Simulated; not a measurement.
# Li4O8Ga4, PBE: a self-consistent calculation at fixed positions

Program: an electronic-structure code (development build), plane waves with its own PAW datasets. The cell is disordered. It was generated, and needn't be a real material.

## Input

Lengths are in Å, energies in eV and positions fractional. Keys for the starting density, mixing and convergence are left out.

```yaml
crystal:
  lattice:
    - [6.931786, -0.042348, 0.199892]
    - [-1.472714, 4.670306, -0.534922]
    - [-0.15907, -1.07358, 6.205154]
  atoms:
    - { symbol: Li, position: [0.970878, 0.568931, 0.872103] }
    - { symbol: Li, position: [0.683747, 0.693964, 0.660461] }
    - { symbol: Li, position: [0.062534, 0.526977, 0.351063] }
    - { symbol: Li, position: [0.465543, 0.665654, 0.303002] }
    - { symbol: O, position: [0.152865, 0.246095, 0.821503] }
    - { symbol: O, position: [0.281083, 0.881683, 0.649981] }
    - { symbol: O, position: [0.811035, 0.637946, 0.191283] }
    - { symbol: O, position: [0.243549, 0.378213, 0.576641] }
    - { symbol: Ga, position: [0.375945, 0.698705, 0.906147] }
    - { symbol: Ga, position: [0.228196, 0.113025, 0.115444] }
    - { symbol: Ga, position: [0.749594, 0.175225, 0.503954] }
    - { symbol: Ga, position: [0.834638, 0.031753, 0.064413] }
    - { symbol: O, position: [0.018022, 0.891435, 0.630562] }
    - { symbol: O, position: [0.616134, 0.480005, 0.952555] }
    - { symbol: O, position: [0.012971, 0.969602, 0.359605] }
    - { symbol: O, position: [0.402778, 0.110244, 0.414645] }
kpoints:
  mp_grid: { grid: [3, 4, 3], shift: [0.5, 0.5, 0.0] }
magnetization:
  spin_polarized: false
scf:
  occupations: { method: fermi_dirac }
  lower_state_search: "off"
hamiltonian:
  pseudopotentials: { kind: paw }
  xc: pbe
basis:
  ecutwfc: 420
```

## Result

- Free energy: -20469.6514 eV per cell, -1279.3532 eV per atom (its zero depends on the PAW datasets)
- Energy extrapolated to zero smearing: -20469.5057 eV per cell
- Valence electrons: 112
- k-points at the start of the run: 18
- Spin: not polarised

Electrons near each atom are the smooth valence density's integral over a sphere (radii in Å: Li 1.40, O 0.95, Ga 1.40). The spheres may overlap, only waves up to 11 Å⁻¹ are summed, and the values aren't ionic charges.

| Atom | Electrons |
|---|---|
| Li 1 | 2.76 |
| Li 2 | 2.74 |
| Li 3 | 2.82 |
| Li 4 | 2.66 |
| O 5 | 5.41 |
| O 6 | 5.33 |
| O 7 | 5.40 |
| O 8 | 5.34 |
| Ga 9 | 11.91 |
| Ga 10 | 11.92 |
| Ga 11 | 11.72 |
| Ga 12 | 11.85 |
| O 13 | 5.36 |
| O 14 | 5.40 |
| O 15 | 5.42 |
| O 16 | 5.37 |

Long-wave Fourier components of the smooth valence density, as the integral over the cell of the density times exp(-iG·r), in electrons:

| h k l | d, Å | Re | Im |
|---|---|---|---|
| 1 0 0 | 6.575 | 7.29 | -7.88 |
| 0 0 1 | 6.060 | 4.95 | -0.51 |
| 1 0 -1 | 4.652 | -13.2 | 2.87 |
| 0 1 0 | 4.509 | 18.8 | -4.38 |
| 1 -1 0 | 4.433 | 12.6 | 3.70 |
| 1 0 1 | 4.283 | 6.46 | -7.43 |
| 0 1 -1 | 4.209 | 1.26 | 19.3 |
| 1 -1 1 | 4.007 | 5.30 | -0.40 |
| 2 0 0 | 3.288 | -22.1 | 12.2 |
| 1 1 0 | 3.266 | 13.1 | -6.24 |
| 1 -1 -1 | 3.263 | 20.8 | 13.0 |
| 0 1 1 | 3.221 | -11.2 | -1.25 |
| 1 1 -1 | 3.214 | -1.20 | -20.6 |
| 2 -1 0 | 3.181 | 5.41 | -8.39 |

This state isn't known to be the ground state.
